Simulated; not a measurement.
# Pt2La3N3B2, a composed functional: a self-consistent calculation at fixed positions

Program: an electronic-structure code (development build), plane waves with its own PAW datasets. The cell is a known structure type with other elements put in, then strained and with its atoms displaced. It was generated, and needn't be a real material.

## Input

Lengths are in Å, energies in eV and positions fractional. Keys for the starting density, mixing and convergence are left out.

```yaml
crystal:
  lattice:
    - [0.104635, 3.769822, -0.106883]
    - [3.757344, 0.104635, -0.059687]
    - [2.096368, 2.233376, -10.480508]
  atoms:
    - { symbol: Pt, position: [0.243636, 0.76841, 0.499525] }
    - { symbol: Pt, position: [0.754404, 0.241256, 0.49515] }
    - { symbol: La, position: [0.631952, 0.622377, 0.743188] }
    - { symbol: La, position: [0.379309, 0.374691, 0.254366] }
    - { symbol: "N", position: [0.120977, 0.138536, 0.738321] }
    - { symbol: "N", position: [0.855123, 0.870321, 0.267173] }
    - { symbol: "N", position: [0.504871, 0.492171, 0.997994] }
    - { symbol: La, position: [0.003467, 0.007764, 0.001638] }
    - { symbol: B, position: [0.217617, 0.215868, 0.554789] }
    - { symbol: B, position: [0.780226, 0.783826, 0.445681] }
kpoints:
  mp_grid: { grid: [5, 5, 2], shift: [0.0, 0.0, 0.5] }
magnetization:
  spin_polarized: false
scf:
  occupations: { method: fermi_dirac, width: 0.0222 }
  lower_state_search: "off"
hamiltonian:
  pseudopotentials: { kind: paw }
  xc: { exchange: r2scan, correlation: pbesol }
basis:
  ecutwfc: 500
```

## Result

- Free energy: -45403.4576 eV per cell, -4540.3458 eV per atom (its zero depends on the PAW datasets)
- Energy extrapolated to zero smearing: -45403.4531 eV per cell
- Valence electrons: 90
- k-points at the start of the run: 25
- Spin: not polarised

Electrons near each atom are the smooth valence density's integral over a sphere (radii in Å: Pt 1.40, La 1.40, N 1.02, B 1.15). The spheres may overlap, only waves up to 11 Å⁻¹ are summed, and the values aren't ionic charges.

| Atom | Electrons |
|---|---|
| Pt 1 | 18.21 |
| Pt 2 | 18.20 |
| La 3 | 8.28 |
| La 4 | 8.29 |
| N 5 | 4.79 |
| N 6 | 4.80 |
| N 7 | 4.78 |
| La 8 | 8.22 |
| B 9 | 3.92 |
| B 10 | 4.05 |

Long-wave Fourier components of the smooth valence density, as its integral over the cell times exp(-iG·r), in electrons:

| h k l | d, Å | Re | Im |
|---|---|---|---|
| 0 0 1 | 10.381 | -26.3 | -0.59 |
| 0 0 2 | 5.191 | 21.7 | 1.03 |
| 1 0 1 | 3.737 | -0.75 | 0.42 |
| 0 1 1 | 3.711 | -2.67 | -0.93 |
| 0 1 0 | 3.673 | 1.92 | -0.75 |
| 1 0 0 | 3.665 | 0.70 | 0.70 |
| 0 0 3 | 3.460 | -14.0 | -1.29 |
| 1 0 2 | 3.384 | 0.77 | -0.57 |
| 0 1 2 | 3.340 | 3.43 | -0.05 |
| 0 1 -1 | 3.258 | -1.83 | -0.17 |
| 1 0 -1 | 3.230 | -1.12 | -0.73 |
| 1 0 3 | 2.868 | 3.25 | -0.36 |
| 0 1 3 | 2.825 | 0.17 | -0.21 |
| 0 1 -2 | 2.744 | 4.20 | -0.29 |

This state isn't known to be the ground state.
